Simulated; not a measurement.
# Mn3O7Cd2, PBE: a self-consistent calculation at fixed positions

Program: an electronic-structure code (development build), plane waves with its own PAW datasets. The cell is a crystal's, with a point defect. It was generated, and needn't be a real material.

## Input

Lengths are in Å, energies in eV and positions fractional. Keys for the starting density, mixing and convergence are left out.

```yaml
crystal:
  lattice:
    - [-0.004346, 6.015163, -0.041227]
    - [5.333812, -3.011625, -0.029545]
    - [1.668552, 0.031766, -4.720736]
  atoms:
    - { symbol: Mn, position: [0.267159, 0.007742, 0.994584] }
    - { symbol: Mn, position: [0.748945, 0.000674, 0.994397] }
    - { symbol: O, position: [0.920627, 0.843258, 0.895324] }
    - { symbol: Mn, position: [0.00457, 0.002858, 0.499458] }
    - { symbol: O, position: [0.31641, 0.18123, 0.62099] }
    - { symbol: O, position: [0.143809, 0.815178, 0.386837] }
    - { symbol: O, position: [0.675239, 0.826625, 0.380075] }
    - { symbol: O, position: [0.856891, 0.17162, 0.606409] }
    - { symbol: Cd, position: [0.729962, 0.439701, 0.34279] }
    - { symbol: Cd, position: [0.288222, 0.565667, 0.654018] }
    - { symbol: O, position: [0.606191, 0.204887, 0.068326] }
    - { symbol: O, position: [0.40647, 0.800722, 0.936827] }
kpoints:
  mp_grid: { grid: [4, 4, 4], shift: [0.0, 0.0, 0.5] }
magnetization:
  spin_polarized: false
scf:
  occupations: { method: fermi_dirac }
  lower_state_search: "off"
hamiltonian:
  pseudopotentials: { kind: paw }
  xc: pbe
basis:
  ecutwfc: 420
```

## Result

- Free energy: -32172.5244 eV per cell, -2681.0437 eV per atom (its zero depends on the PAW datasets)
- Energy extrapolated to zero smearing: -32172.2464 eV per cell
- Valence electrons: 127
- k-points at the start of the run: 32
- Spin: not polarised

Electrons near each atom are the smooth valence density's integral over a sphere (radii in Å: Mn 1.40, O 0.95, Cd 1.40). The spheres may overlap, only waves up to 11 Å⁻¹ are summed, and the values aren't ionic charges.

| Atom | Electrons |
|---|---|
| Mn 1 | 15.74 |
| Mn 2 | 15.86 |
| O 3 | 5.72 |
| Mn 4 | 15.79 |
| O 5 | 5.70 |
| O 6 | 5.67 |
| O 7 | 5.68 |
| O 8 | 5.70 |
| Cd 9 | 18.63 |
| Cd 10 | 18.66 |
| O 11 | 5.64 |
| O 12 | 5.63 |

Long-wave Fourier components of the smooth valence density, as its integral over the cell times exp(-iG·r), in electrons:

| h k l | d, Å | Re | Im |
|---|---|---|---|
| 1 -1 0 | 5.171 | 2.84 | -1.64 |
| 1 0 0 | 5.143 | 3.20 | 2.89 |
| 0 1 0 | 5.010 | 22.8 | 4.17 |
| 0 0 1 | 4.705 | -8.05 | 3.56 |
| 0 1 1 | 4.226 | 22.3 | 5.52 |
| 1 0 1 | 3.849 | 11.6 | 3.90 |
| 1 -1 -1 | 3.806 | 12.3 | -6.87 |
| 1 -1 1 | 3.225 | -36.8 | 1.89 |
| 1 0 -1 | 3.187 | -38.8 | 1.15 |
| 2 -1 0 | 3.007 | 12.7 | -2.26 |
| 0 1 -1 | 2.961 | 26.0 | -0.21 |
| 1 -2 0 | 2.928 | 28.1 | -3.26 |
| 1 1 0 | 2.913 | 25.8 | 3.08 |
| 1 1 1 | 2.905 | -33.3 | 5.05 |

This state isn't known to be the ground state.
